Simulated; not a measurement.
# AgHg2Ti, PBE: a self-consistent calculation at fixed positions

Program: an electronic-structure code (development build), plane waves with its own PAW datasets. The cell matches entry 1509376 of the Crystallography Open Database, at 1.026 times its volume per atom.

## Input

Lengths are in Å, energies in eV and positions fractional. Keys for the starting density, mixing and convergence are left out.

```yaml
crystal:
  lattice:
    - [4.185951, 0.0, 0.0]
    - [0.0, 4.185951, 0.0]
    - [0.0, 0.0, 4.095171]
  atoms:
    - { symbol: Ag, position: [0.0, 0.0, 0.0] }
    - { symbol: Hg, position: [0.0, 0.5, 0.5] }
    - { symbol: Hg, position: [0.5, 0.0, 0.5] }
    - { symbol: Ti, position: [0.5, 0.5, 0.0] }
kpoints:
  mp_grid: { grid: [4, 4, 5], shift: [0.0, 0.0, 0.5] }
magnetization:
  spin_polarized: false
scf:
  occupations: { method: fermi_dirac }
  lower_state_search: "off"
hamiltonian:
  pseudopotentials: { kind: paw }
  xc: pbe
basis:
  ecutwfc: 420
```

## Result

- Free energy: -37716.5009 eV per cell, -9429.1252 eV per atom (its zero depends on the PAW datasets)
- Energy extrapolated to zero smearing: -37716.4154 eV per cell
- Valence electrons: 71
- k-points at the start of the run: 18
- Spin: not polarised

Electrons near each atom are the smooth valence density's integral over a sphere (radii in Å: Ag 1.40, Hg 1.40, Ti 1.40). The spheres may overlap, only waves up to 11 Å⁻¹ are summed, and the values aren't ionic charges.

| Atom | Electrons |
|---|---|
| Ag 1 | 18.19 |
| Hg 2 | 18.77 |
| Hg 3 | 18.77 |
| Ti 4 | 10.73 |

Long-wave Fourier components of the smooth valence density, as its integral over the cell times exp(-iG·r), in electrons:

| h k l | d, Å | Re | Im |
|---|---|---|---|
| 0 1 0 | 4.186 | 6.20 | 0.00 |
| 1 0 0 | 4.186 | 6.20 | 0.00 |
| 0 0 1 | 4.095 | -6.63 | 0.00 |
| 1 1 0 | 2.960 | -5.05 | 0.00 |
| 1 -1 0 | 2.960 | -5.05 | 0.00 |
| 0 1 1 | 2.927 | 5.31 | 0.00 |
| 0 1 -1 | 2.927 | 5.31 | 0.00 |
| 1 0 1 | 2.927 | 5.31 | 0.00 |
| 1 0 -1 | 2.927 | 5.31 | 0.00 |
| 1 1 1 | 2.399 | 36.1 | 0.00 |
| 1 1 -1 | 2.399 | 36.1 | 0.00 |
| 1 -1 1 | 2.399 | 36.1 | 0.00 |
| 1 -1 -1 | 2.399 | 36.1 | 0.00 |
| 0 2 0 | 2.093 | 30.6 | 0.00 |

This state isn't known to be the ground state.
